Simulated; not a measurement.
# Cl6Ce2, a composed functional +U: a self-consistent calculation at fixed positions

Program: an electronic-structure code (development build), plane waves with its own PAW datasets. The cell is a known structure type with other elements put in, at an estimated volume. It was generated, and needn't be a real material.

## Input

Lengths are in Å, energies in eV and positions fractional. Keys for the starting density, mixing and convergence are left out.

```yaml
crystal:
  lattice:
    - [7.39808182, 0.0, 0.0]
    - [-3.69904041, 6.40692763, 0.0]
    - [0.0, 0.0, 4.22317982]
  atoms:
    - { symbol: Cl, position: [0.3877, 0.3019, 0.25] }
    - { symbol: Cl, position: [0.0858, 0.3877, 0.75] }
    - { symbol: Cl, position: [0.6981, 0.0858, 0.25] }
    - { symbol: Cl, position: [0.6123, 0.6981, 0.75] }
    - { symbol: Cl, position: [0.9142, 0.6123, 0.25] }
    - { symbol: Cl, position: [0.3019, 0.9142, 0.75] }
    - { symbol: Ce, position: [0.3333, 0.6667, 0.25] }
    - { symbol: Ce, position: [0.6666, 0.3333, 0.75] }
  symmetry: { detect: false, time_reversal: true }
kpoints:
  mp_grid: { grid: [3, 3, 4], shift: [0.0, 0.0, 0.0] }
magnetization:
  spin_polarized: true
scf:
  occupations: { method: fermi_dirac }
  lower_state_search: "off"
hamiltonian:
  pseudopotentials: { kind: paw }
  xc:
    exchange: { pbe: { weight: 1.0, kappa: 1.109, mu: 0.1272 } }
    correlation: { pbe: 1.0 }
  hubbard:
    projectors: all-electron-ortho-atomic
    sites: [{ species: Ce, l: f, u: 6.68, j: 0.76 }]
basis:
  ecutwfc: 420
```

## Result

- Free energy: -19333.5546 eV per cell, -2416.6943 eV per atom (its zero depends on the PAW datasets)
- Energy extrapolated to zero smearing: -19333.5546 eV per cell
- Valence electrons: 66
- k-points at the start of the run: 19
- Spin: collinear
- Total spin moment of the cell: about 2.0 μB

Electrons near each atom are the smooth valence density's integral over a sphere (radii in Å: Cl 1.28, Ce 1.40). The spheres may overlap, only waves up to 11 Å⁻¹ are summed, and the values aren't ionic charges. The spin moments are the program's own, from other spheres that don't overlap.

| Atom | Electrons | Spin moment, μB |
|---|---|---|
| Cl 1 | 6.25 | -0.01 |
| Cl 2 | 6.25 | -0.01 |
| Cl 3 | 6.25 | -0.01 |
| Cl 4 | 6.25 | -0.01 |
| Cl 5 | 6.25 | -0.01 |
| Cl 6 | 6.25 | -0.01 |
| Ce 7 | 9.19 | 0.98 |
| Ce 8 | 9.19 | 0.98 |

Long-wave Fourier components of the smooth valence density, as its integral over the cell times exp(-iG·r), in electrons:

| h k l | d, Å | Re | Im |
|---|---|---|---|
| 0 1 0 | 6.407 | -11.9 | 0.00 |
| 1 0 0 | 6.407 | -11.9 | 0.00 |
| 1 -1 0 | 6.407 | -11.9 | 0.00 |
| 1 1 0 | 3.699 | 2.01 | 0.00 |
| 1 -2 0 | 3.699 | 2.01 | 0.00 |
| 2 -1 0 | 3.699 | 2.01 | 0.01 |
| 0 1 1 | 3.526 | 2.92 | 0.00 |
| 0 1 -1 | 3.526 | -2.92 | 0.00 |
| 1 0 1 | 3.526 | -2.92 | -0.01 |
| 1 0 -1 | 3.526 | 2.92 | 0.00 |
| 1 -1 1 | 3.526 | 2.92 | 0.01 |
| 1 -1 -1 | 3.526 | -2.92 | 0.00 |
| 0 2 0 | 3.204 | -6.13 | 0.00 |
| 2 0 0 | 3.204 | -6.12 | 0.00 |

This state isn't known to be the ground state. An open f shell has many self-consistent states, and a run often ends in a higher one.
